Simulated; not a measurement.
# V2Cl6, r2SCAN with spin-orbit coupling: a self-consistent calculation at fixed positions

Program: an electronic-structure code (development build), plane waves with its own PAW datasets. The cell is a known structure type with other elements put in, at an estimated volume. It was generated, and needn't be a real material.

## Input

Lengths are in Å, energies in eV and positions fractional. Keys for the starting density, mixing and convergence are left out.

```yaml
crystal:
  lattice:
    - [2.980848, 4.768281, 0.0]
    - [2.980848, -4.768281, 0.0]
    - [4.0427, 0.0, -5.860234]
  atoms:
    - { symbol: V, position: [0.1417, 0.8583, 0.0], spin: 2, spin_axis: [-0.76067, -0.29098, 0.58028] }
    - { symbol: V, position: [0.8583, 0.1417, 0.0], spin: 2, spin_axis: [-0.76067, -0.29098, 0.58028] }
    - { symbol: Cl, position: [0.672, 0.332, 0.777] }
    - { symbol: Cl, position: [0.668, 0.328, 0.223] }
    - { symbol: Cl, position: [0.328, 0.668, 0.223] }
    - { symbol: Cl, position: [0.332, 0.672, 0.777] }
    - { symbol: Cl, position: [0.008, 0.008, 0.726] }
    - { symbol: Cl, position: [0.992, 0.992, 0.274] }
kpoints:
  mp_grid: { grid: [4, 4, 3], shift: [0.5, 0.5, 0.0] }
magnetization:
  noncollinear: true
  spin_orbit: true
scf:
  occupations: { method: fermi_dirac }
hamiltonian:
  pseudopotentials: { kind: paw_fr }
  xc: r2scan
basis:
  ecutwfc: 500
```

## Result

- Free energy: -12343.1956 eV per cell, -1542.8994 eV per atom (its zero depends on the PAW datasets)
- Energy extrapolated to zero smearing: -12343.1244 eV per cell
- Valence electrons: 68
- k-points at the start of the run: 24
- Spin: spinor wavefunctions
- Total spin moment of the cell: about (-3.0, -1.2, 2.3) μB

Electrons near each atom are the smooth valence density's integral over a sphere (radii in Å: V 1.40, Cl 1.28). The spheres may overlap, only waves up to 11 Å⁻¹ are summed, and the values aren't ionic charges. The spin moments are the program's own, under a smooth weight round each atom that overlaps its neighbours', so an atom can show some of a neighbour's spin and they needn't add up to the total.

| Atom | Electrons | Spin moment (x, y, z), μB |
|---|---|---|
| V 1 | 12.13 | -1.33, -0.51, 1.02 |
| V 2 | 12.13 | -1.33, -0.51, 1.02 |
| Cl 3 | 6.26 | 0.00, 0.00, 0.00 |
| Cl 4 | 6.26 | -0.01, 0.00, 0.00 |
| Cl 5 | 6.26 | 0.00, 0.00, 0.00 |
| Cl 6 | 6.26 | -0.01, 0.00, 0.00 |
| Cl 7 | 6.26 | -0.01, 0.00, 0.01 |
| Cl 8 | 6.26 | -0.01, 0.00, 0.01 |

Long-wave Fourier components of the smooth valence density, as the integral over the cell of the density times exp(-iG·r), in electrons:

| h k l | d, Å | Re | Im |
|---|---|---|---|
| 0 0 1 | 5.860 | 24.5 | 0.00 |
| 0 1 1 | 4.871 | 10.3 | 0.00 |
| 1 0 1 | 4.871 | 10.3 | 0.00 |
| 1 -1 0 | 4.768 | -5.22 | 0.00 |
| 0 1 0 | 4.364 | 12.9 | 0.00 |
| 1 0 0 | 4.364 | 12.9 | 0.00 |
| 1 -1 1 | 3.699 | -6.70 | 0.00 |
| 1 -1 -1 | 3.699 | -6.70 | 0.00 |
| 0 1 2 | 3.333 | 10.4 | 0.00 |
| 1 0 2 | 3.333 | 10.4 | 0.00 |
| 1 1 1 | 2.933 | 18.5 | 0.00 |
| 0 0 2 | 2.930 | -2.86 | 0.00 |
| 0 1 -1 | 2.873 | 7.78 | 0.00 |
| 1 0 -1 | 2.873 | 7.78 | 0.00 |

This state isn't known to be the ground state.
